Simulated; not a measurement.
# Ti10Sb4Hg2, r2SCAN: a self-consistent calculation at fixed positions

Program: an electronic-structure code (development build), plane waves with its own PAW datasets. The cell is a known structure type with other elements put in, then strained and with its atoms displaced. It was generated, and needn't be a real material.

## Input

Lengths are in Å, energies in eV and positions fractional. Keys for the starting density, mixing and convergence are left out.

```yaml
crystal:
  lattice:
    - [-0.024254, 0.039797, 5.479161]
    - [5.469587, -5.550673, 2.675431]
    - [5.473523, 5.530355, -2.724014]
  atoms:
    - { symbol: Ti, position: [0.747715, 0.491217, 0.501911] }
    - { symbol: Ti, position: [0.243875, 0.504158, 0.490733] }
    - { symbol: Sb, position: [0.685802, 0.494816, 0.827554] }
    - { symbol: Sb, position: [0.163714, 0.171834, 0.497743] }
    - { symbol: Sb, position: [0.3322, 0.494439, 0.167549] }
    - { symbol: Sb, position: [0.838678, 0.820525, 0.50351] }
    - { symbol: Ti, position: [0.208724, 0.856821, 0.286507] }
    - { symbol: Ti, position: [0.077109, 0.710269, 0.857583] }
    - { symbol: Ti, position: [0.75895, 0.148659, 0.716685] }
    - { symbol: Ti, position: [0.935327, 0.298656, 0.153225] }
    - { symbol: Ti, position: [0.278504, 0.291447, 0.85186] }
    - { symbol: Ti, position: [0.436447, 0.846047, 0.70163] }
    - { symbol: Ti, position: [0.719007, 0.693327, 0.136688] }
    - { symbol: Ti, position: [0.568215, 0.141424, 0.288947] }
    - { symbol: Hg, position: [0.232915, 0.998789, 0.998649] }
    - { symbol: Hg, position: [0.75775, 0.002116, 0.01551] }
kpoints:
  mp_grid: { grid: [4, 3, 3], shift: [0.5, 0.0, 0.0] }
magnetization:
  spin_polarized: false
scf:
  occupations: { method: fermi_dirac }
  lower_state_search: "off"
hamiltonian:
  pseudopotentials: { kind: paw }
  xc: r2scan
basis:
  ecutwfc: 500
```

## Result

- Free energy: -78700.9720 eV per cell, -4918.8108 eV per atom (its zero depends on the PAW datasets)
- Energy extrapolated to zero smearing: -78700.7081 eV per cell
- Valence electrons: 220
- k-points at the start of the run: 18
- Spin: not polarised

Electrons near each atom are the smooth valence density's integral over a sphere (radii in Å: Ti 1.40, Sb 1.40, Hg 1.40). The spheres may overlap, only waves up to 11 Å⁻¹ are summed, and the values aren't ionic charges.

| Atom | Electrons |
|---|---|
| Ti 1 | 10.76 |
| Ti 2 | 10.75 |
| Sb 3 | 13.27 |
| Sb 4 | 13.24 |
| Sb 5 | 13.26 |
| Sb 6 | 13.22 |
| Ti 7 | 10.61 |
| Ti 8 | 10.61 |
| Ti 9 | 10.60 |
| Ti 10 | 10.63 |
| Ti 11 | 10.60 |
| Ti 12 | 10.56 |
| Ti 13 | 10.59 |
| Ti 14 | 10.60 |
| Hg 15 | 18.93 |
| Hg 16 | 18.94 |

Long-wave Fourier components of the smooth valence density, as its integral over the cell times exp(-iG·r), in electrons:

| h k l | d, Å | Re | Im |
|---|---|---|---|
| 0 1 0 | 7.814 | 13.9 | -0.92 |
| 0 0 1 | 7.786 | 17.0 | -1.93 |
| 0 1 -1 | 5.560 | 19.1 | 0.83 |
| 0 1 1 | 5.471 | 17.3 | -1.22 |
| 1 0 0 | 4.943 | 3.90 | 0.45 |
| 1 0 -1 | 4.916 | 4.70 | 1.75 |
| 1 1 -1 | 4.887 | 1.24 | 0.79 |
| 1 1 0 | 4.882 | 0.26 | -0.20 |
| 0 2 0 | 3.907 | 17.7 | 0.42 |
| 0 0 2 | 3.893 | 17.7 | -2.86 |
| 1 -1 0 | 3.710 | 10.3 | -2.61 |
| 1 0 1 | 3.689 | -9.06 | -1.13 |
| 1 -1 -1 | 3.685 | -10.3 | 1.40 |
| 1 1 -2 | 3.657 | -9.60 | -1.60 |

This state isn't known to be the ground state.
